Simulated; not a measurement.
# Cs2Lu2Cd2Se6, a composed functional: a self-consistent calculation at fixed positions

Program: an electronic-structure code (development build), plane waves with its own PAW datasets. The cell is a known structure type with other elements put in, at an estimated volume, with no exact symmetry. It was generated, and needn't be a real material.

## Input

Lengths are in Å, energies in eV and positions fractional. Keys for the starting density, mixing and convergence are left out.

```yaml
crystal:
  lattice:
    - [4.34288397, 0.08318843, -0.04481365]
    - [2.01381626, -8.07379022, 0.01775675]
    - [0.11770209, 0.05567268, -10.91842584]
  atoms:
    - { symbol: Cs, position: [0.752641, 0.514531, 0.254644] }
    - { symbol: Cs, position: [0.252177, 0.506787, 0.753016] }
    - { symbol: Lu, position: [0.958511, 0.016787, 0.503034] }
    - { symbol: Lu, position: [0.002014, 0.990101, 0.997174] }
    - { symbol: Cd, position: [0.449794, 0.079518, 0.245999] }
    - { symbol: Cd, position: [0.54268, 0.915095, 0.750233] }
    - { symbol: Se, position: [0.382164, 0.245178, 0.463528] }
    - { symbol: Se, position: [0.662335, 0.753008, 0.960409] }
    - { symbol: Se, position: [0.622579, 0.752048, 0.548559] }
    - { symbol: Se, position: [0.345773, 0.252825, 0.035359] }
    - { symbol: Se, position: [0.049219, 0.869575, 0.248381] }
    - { symbol: Se, position: [0.926241, 0.131578, 0.749494] }
kpoints:
  mp_grid: { grid: [4, 3, 2], shift: [0.0, 0.5, 0.0] }
magnetization:
  spin_polarized: false
scf:
  occupations: { method: fermi_dirac }
  lower_state_search: "off"
hamiltonian:
  pseudopotentials: { kind: paw }
  xc: { exchange: b88, correlation: pbe }
total_charge: -2
basis:
  ecutwfc: 420
```

## Result

- Free energy: -90346.6157 eV per cell, -7528.8846 eV per atom (its zero depends on the PAW datasets)
- Energy extrapolated to zero smearing: -90346.4912 eV per cell
- Valence electrons: 206
- k-points at the start of the run: 14
- Spin: not polarised

Electrons near each atom are the smooth valence density's integral over a sphere (radii in Å: Cs 1.40, Lu 1.40, Cd 1.40, Se 1.40). The spheres may overlap, only waves up to 11 Å⁻¹ are summed, and the values aren't ionic charges.

| Atom | Electrons |
|---|---|
| Cs 1 | 6.73 |
| Cs 2 | 6.74 |
| Lu 3 | 22.80 |
| Lu 4 | 22.81 |
| Cd 5 | 18.79 |
| Cd 6 | 18.85 |
| Se 7 | 15.09 |
| Se 8 | 15.11 |
| Se 9 | 15.09 |
| Se 10 | 15.03 |
| Se 11 | 15.09 |
| Se 12 | 15.10 |

Long-wave Fourier components of the smooth valence density, as its integral over the cell times exp(-iG·r), in electrons:

| h k l | d, Å | Re | Im |
|---|---|---|---|
| 0 0 1 | 10.916 | 0.83 | 2.44 |
| 0 1 0 | 8.111 | 85.4 | 0.47 |
| 0 1 -1 | 6.540 | 10.7 | 3.37 |
| 0 1 1 | 6.481 | -10.6 | 4.38 |
| 0 0 2 | 5.458 | 17.6 | -1.87 |
| 0 1 -2 | 4.548 | 4.19 | -2.22 |
| 0 1 2 | 4.509 | 6.08 | -4.54 |
| 1 0 0 | 4.233 | -0.43 | 6.70 |
| 1 1 0 | 4.153 | -8.20 | 5.66 |
| 0 2 0 | 4.055 | 10.9 | -1.89 |
| 1 0 1 | 3.977 | -14.2 | -6.59 |
| 1 0 -1 | 3.917 | 23.7 | -4.47 |
| 1 1 1 | 3.904 | 12.8 | 0.41 |
| 1 1 -1 | 3.859 | -20.1 | -2.47 |

This state isn't known to be the ground state.
